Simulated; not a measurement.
# TlO2Fe, PBE: a self-consistent calculation at fixed positions

Program: an electronic-structure code (development build), plane waves with its own PAW datasets. The cell is a known structure type with other elements put in, then strained and with its atoms displaced. It was generated, and needn't be a real material.

## Input

Lengths are in Å, energies in eV and positions fractional. Keys for the starting density, mixing and convergence are left out.

```yaml
crystal:
  lattice:
    - [3.245366, -0.014466, 0.006597]
    - [-1.635211, 2.833483, 0.017208]
    - [-1.613407, 0.997593, 6.733732]
  atoms:
    - { symbol: Tl, position: [0.975703, 0.022258, 0.978336] }
    - { symbol: O, position: [0.132877, 0.914635, 0.33406] }
    - { symbol: O, position: [0.876684, 0.087726, 0.658811] }
    - { symbol: Fe, position: [0.55709, 0.524516, 0.485461] }
kpoints:
  mp_grid: { grid: [6, 6, 3], shift: [0.5, 0.0, 0.5] }
magnetization:
  spin_polarized: false
scf:
  occupations: { method: fermi_dirac }
  lower_state_search: "off"
hamiltonian:
  pseudopotentials: { kind: paw }
  xc: pbe
basis:
  ecutwfc: 420
```

## Result

- Free energy: -17056.1088 eV per cell, -4264.0272 eV per atom (its zero depends on the PAW datasets)
- Energy extrapolated to zero smearing: -17056.0046 eV per cell
- Valence electrons: 41
- k-points at the start of the run: 54
- Spin: not polarised

Electrons near each atom are the smooth valence density's integral over a sphere (radii in Å: Tl 1.40, O 0.95, Fe 1.40). The spheres may overlap, only waves up to 11 Å⁻¹ are summed, and the values aren't ionic charges.

| Atom | Electrons |
|---|---|
| Tl 1 | 11.31 |
| O 2 | 5.50 |
| O 3 | 5.53 |
| Fe 4 | 15.37 |

Long-wave Fourier components of the smooth valence density, as its integral over the cell times exp(-iG·r), in electrons:

| h k l | d, Å | Re | Im |
|---|---|---|---|
| 0 0 1 | 6.730 | -9.54 | 0.03 |
| 0 0 2 | 3.365 | 14.9 | 4.01 |
| 1 -1 -1 | 2.799 | 1.94 | 3.91 |
| 0 1 0 | 2.793 | 2.78 | 0.73 |
| 1 0 0 | 2.781 | 1.93 | 4.60 |
| 0 1 1 | 2.732 | 16.8 | -0.70 |
| 1 -1 0 | 2.718 | 18.2 | -0.42 |
| 1 0 -1 | 2.694 | 17.7 | -4.62 |
| 1 -1 -2 | 2.469 | 7.37 | -3.19 |
| 1 0 1 | 2.462 | 7.45 | -1.08 |
| 0 1 -1 | 2.451 | 8.18 | -3.71 |
| 0 1 2 | 2.331 | -10.7 | 0.14 |
| 1 -1 1 | 2.311 | -11.7 | 3.13 |
| 1 0 -2 | 2.291 | -9.94 | 4.82 |

This state isn't known to be the ground state.
